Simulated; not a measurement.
# Ge2LuPd2, r2SCAN: a self-consistent calculation at fixed positions

Program: an electronic-structure code (development build), plane waves with its own PAW datasets. The cell is a known structure type with other elements put in, at an estimated volume. It was generated, and needn't be a real material.

## Input

Lengths are in Å, energies in eV and positions fractional. Keys for the starting density, mixing and convergence are left out.

```yaml
crystal:
  lattice:
    - [0.0, 4.131178, 0.0]
    - [4.131178, 0.0, 0.0]
    - [2.065589, 2.065589, -4.761517]
  atoms:
    - { symbol: Ge, position: [0.375, 0.375, 0.25] }
    - { symbol: Ge, position: [0.625, 0.625, 0.75] }
    - { symbol: Lu, position: [0.0, 0.0, 0.0] }
    - { symbol: Pd, position: [0.75, 0.25, 0.5] }
    - { symbol: Pd, position: [0.25, 0.75, 0.5] }
kpoints:
  mp_grid: { grid: [5, 5, 4], shift: [0.0, 0.0, 0.0] }
magnetization:
  spin_polarized: false
scf:
  occupations: { method: fermi_dirac }
  lower_state_search: "off"
hamiltonian:
  pseudopotentials: { kind: paw }
  xc: r2scan
basis:
  ecutwfc: 500
```

## Result

- Free energy: -37324.2675 eV per cell, -7464.8535 eV per atom (its zero depends on the PAW datasets)
- Energy extrapolated to zero smearing: -37324.2375 eV per cell
- Valence electrons: 89
- k-points at the start of the run: 33
- Spin: not polarised

Electrons near each atom are the smooth valence density's integral over a sphere (radii in Å: Ge 1.40, Lu 1.40, Pd 1.40). The spheres may overlap, only waves up to 11 Å⁻¹ are summed, and the values aren't ionic charges.

| Atom | Electrons |
|---|---|
| Ge 1 | 13.65 |
| Ge 2 | 13.65 |
| Lu 3 | 22.90 |
| Pd 4 | 17.78 |
| Pd 5 | 17.78 |

Long-wave Fourier components of the smooth valence density, as its integral over the cell times exp(-iG·r), in electrons:

| h k l | d, Å | Re | Im |
|---|---|---|---|
| 0 0 1 | 4.761 | -9.00 | 0.00 |
| 0 1 0 | 3.790 | 3.86 | 0.00 |
| 0 1 1 | 3.790 | 3.86 | 0.00 |
| 1 0 0 | 3.790 | 3.86 | 0.00 |
| 1 0 1 | 3.790 | 3.86 | 0.00 |
| 1 1 1 | 2.921 | 13.1 | 0.00 |
| 1 -1 0 | 2.921 | 13.0 | 0.00 |
| 0 1 2 | 2.517 | 27.5 | 0.00 |
| 0 1 -1 | 2.517 | 27.5 | 0.00 |
| 1 0 2 | 2.517 | 27.5 | 0.00 |
| 1 0 -1 | 2.517 | 27.5 | 0.00 |
| 1 1 0 | 2.490 | 34.8 | 0.00 |
| 1 1 2 | 2.490 | 34.8 | 0.00 |
| 1 -1 1 | 2.490 | 34.8 | 0.00 |

This state isn't known to be the ground state.
